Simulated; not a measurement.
# Pb2O2Yb6, a composed functional: a self-consistent calculation at fixed positions

Program: an electronic-structure code (development build), plane waves with its own PAW datasets. The cell is a slab in vacuum. It was generated, and needn't be a real material.

## Input

Lengths are in Å, energies in eV and positions fractional. Keys for the starting density, mixing and convergence are left out.

```yaml
crystal:
  lattice:
    - [4.838481, 0.0, 0.0]
    - [-0.002652, -6.877759, 0.0]
    - [0.0, 0.0, 22.1770047]
  atoms:
    - { symbol: Pb, position: [0.991498, 0.606797, 0.4628226], spin: 0.0 }
    - { symbol: Pb, position: [0.984439, 0.09773, 0.61672011], spin: 0.0 }
    - { symbol: O, position: [0.487258, 0.15282, 0.45346999], spin: 0.0 }
    - { symbol: O, position: [0.463025, 0.634502, 0.61043426], spin: 0.0 }
    - { symbol: Yb, position: [0.521226, 0.391085, 0.39064747], spin: 1.0 }
    - { symbol: Yb, position: [0.503073, 0.836957, 0.54041482], spin: 1.0 }
    - { symbol: Yb, position: [0.013615, 0.093236, 0.45098921], spin: 1.0 }
    - { symbol: Yb, position: [0.044637, 0.61279, 0.61314633], spin: 1.0 }
    - { symbol: Yb, position: [0.506221, 0.862208, 0.38327989], spin: 1.0 }
    - { symbol: Yb, position: [0.497674, 0.389778, 0.53009542], spin: 1.0 }
kpoints:
  mp_grid: { grid: [4, 3, 1], shift: [0.5, 0.0, 0.0] }
magnetization:
  spin_polarized: true
scf:
  occupations: { method: cold, width: 0.0154 }
hamiltonian:
  pseudopotentials: { kind: paw }
  xc: { exchange: pbe, correlation: none }
efield:
  axis: 3
  dipole_correction: true
basis:
  ecutwfc: 420
```

## Result

- Free energy: -106753.1242 eV per cell, -10675.3124 eV per atom (its zero depends on the PAW datasets)
- Energy extrapolated to zero smearing: -106753.1242 eV per cell
- Valence electrons: 184
- k-points at the start of the run: 6
- Spin: collinear
- Total spin moment of the cell: about 1.0 μB

Electrons near each atom are the smooth valence density's integral over a sphere (radii in Å: Pb 1.40, O 0.95, Yb 1.40). The spheres may overlap, only waves up to 11 Å⁻¹ are summed, and the values aren't ionic charges. The spin moments are the program's own, from other spheres that don't overlap.

| Atom | Electrons | Spin moment, μB |
|---|---|---|
| Pb 1 | 12.24 | 0.02 |
| Pb 2 | 12.01 | 0.01 |
| O 3 | 5.69 | 0.01 |
| O 4 | 5.71 | 0.01 |
| Yb 5 | 22.17 | 0.07 |
| Yb 6 | 22.23 | 0.09 |
| Yb 7 | 22.10 | 0.02 |
| Yb 8 | 22.19 | 0.16 |
| Yb 9 | 22.04 | 0.04 |
| Yb 10 | 22.13 | 0.06 |

Long-wave Fourier components of the smooth valence density, as its integral over the cell times exp(-iG·r), in electrons:

| h k l | d, Å | Re | Im |
|---|---|---|---|
| 0 0 1 | 22.177 | -157 | -4.06 |
| 0 0 2 | 11.088 | 90.2 | 6.54 |
| 0 0 3 | 7.392 | -16.0 | -6.53 |
| 0 1 0 | 6.878 | -6.63 | 9.78 |
| 0 1 1 | 6.569 | -5.21 | -16.0 |
| 0 1 -1 | 6.569 | 15.1 | 3.51 |
| 0 1 2 | 5.845 | 17.4 | 13.8 |
| 0 1 -2 | 5.845 | -18.6 | -18.5 |
| 0 0 4 | 5.544 | -33.9 | 3.82 |
| 0 1 3 | 5.035 | -26.0 | -6.18 |
| 0 1 -3 | 5.035 | 17.2 | 28.4 |
| 1 0 0 | 4.838 | -30.1 | -3.82 |
| 1 0 1 | 4.727 | 31.9 | 29.3 |
| 1 0 -1 | 4.727 | 21.1 | -23.0 |

This state isn't known to be the ground state.
